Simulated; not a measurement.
# H2Sn2Ga2Ca2, a composed functional: a self-consistent calculation at fixed positions

Program: an electronic-structure code (development build), plane waves with its own PAW datasets. The cell is a known structure type with other elements put in, at an estimated volume, with no exact symmetry. It was generated, and needn't be a real material.

## Input

Lengths are in Å, energies in eV and positions fractional. Keys for the starting density, mixing and convergence are left out.

```yaml
crystal:
  lattice:
    - [2.14386709, 3.7860658, -4.88480421]
    - [-2.14575384, 3.74954125, -0.02875378]
    - [2.27540343, 3.78677992, 4.94340383]
  atoms:
    - { symbol: H, position: [0.348829, 0.676281, 0.313871] }
    - { symbol: H, position: [0.853167, 0.675154, 0.817763] }
    - { symbol: Sn, position: [0.447251, 0.32834, 0.896769] }
    - { symbol: Sn, position: [0.948392, 0.336946, 0.393112] }
    - { symbol: Ga, position: [0.025486, 0.659192, 0.639298] }
    - { symbol: Ga, position: [0.53007, 0.662342, 0.153309] }
    - { symbol: Ca, position: [0.001563, 0.996327, 0.000786] }
    - { symbol: Ca, position: [0.502133, 0.999942, 0.510635] }
kpoints:
  mp_grid: { grid: [3, 5, 3], shift: [0.5, 0.0, 0.0] }
magnetization:
  spin_polarized: false
scf:
  occupations: { method: fermi_dirac }
  lower_state_search: "off"
hamiltonian:
  pseudopotentials: { kind: paw }
  xc: { exchange: r2scan, correlation: pbe }
basis:
  ecutwfc: 500
```

## Result

- Free energy: -23335.1905 eV per cell, -2916.8988 eV per atom (its zero depends on the PAW datasets)
- Energy extrapolated to zero smearing: -23335.1901 eV per cell
- Valence electrons: 76
- k-points at the start of the run: 23
- Spin: not polarised

Electrons near each atom are the smooth valence density's integral over a sphere (radii in Å: H 0.66, Sn 1.40, Ga 1.40, Ca 1.40). The spheres may overlap, only waves up to 11 Å⁻¹ are summed, and the values aren't ionic charges.

| Atom | Electrons |
|---|---|
| H 1 | 0.67 |
| H 2 | 0.67 |
| Sn 3 | 12.41 |
| Sn 4 | 12.44 |
| Ga 5 | 12.26 |
| Ga 6 | 12.27 |
| Ca 7 | 8.35 |
| Ca 8 | 8.35 |

Long-wave Fourier components of the smooth valence density, as its integral over the cell times exp(-iG·r), in electrons:

| h k l | d, Å | Re | Im |
|---|---|---|---|
| 0 0 1 | 6.078 | -0.59 | -0.33 |
| 1 0 0 | 5.943 | 0.10 | 0.27 |
| 1 0 -1 | 4.913 | -20.6 | -7.78 |
| 1 1 0 | 3.974 | -1.07 | 0.13 |
| 0 1 1 | 3.935 | 1.36 | 0.24 |
| 1 0 1 | 3.798 | -7.92 | 2.45 |
| 1 1 1 | 3.768 | -7.04 | -1.82 |
| 0 1 0 | 3.742 | -8.19 | 1.85 |
| 0 0 2 | 3.039 | 9.39 | -1.31 |
| 1 0 -2 | 3.033 | 1.04 | -0.79 |
| 1 1 -1 | 3.011 | 40.7 | 7.71 |
| 2 1 0 | 2.990 | 8.35 | 0.48 |
| 0 1 2 | 2.989 | 39.6 | -8.01 |
| 2 0 -1 | 2.982 | -0.14 | 0.21 |

This state isn't known to be the ground state.
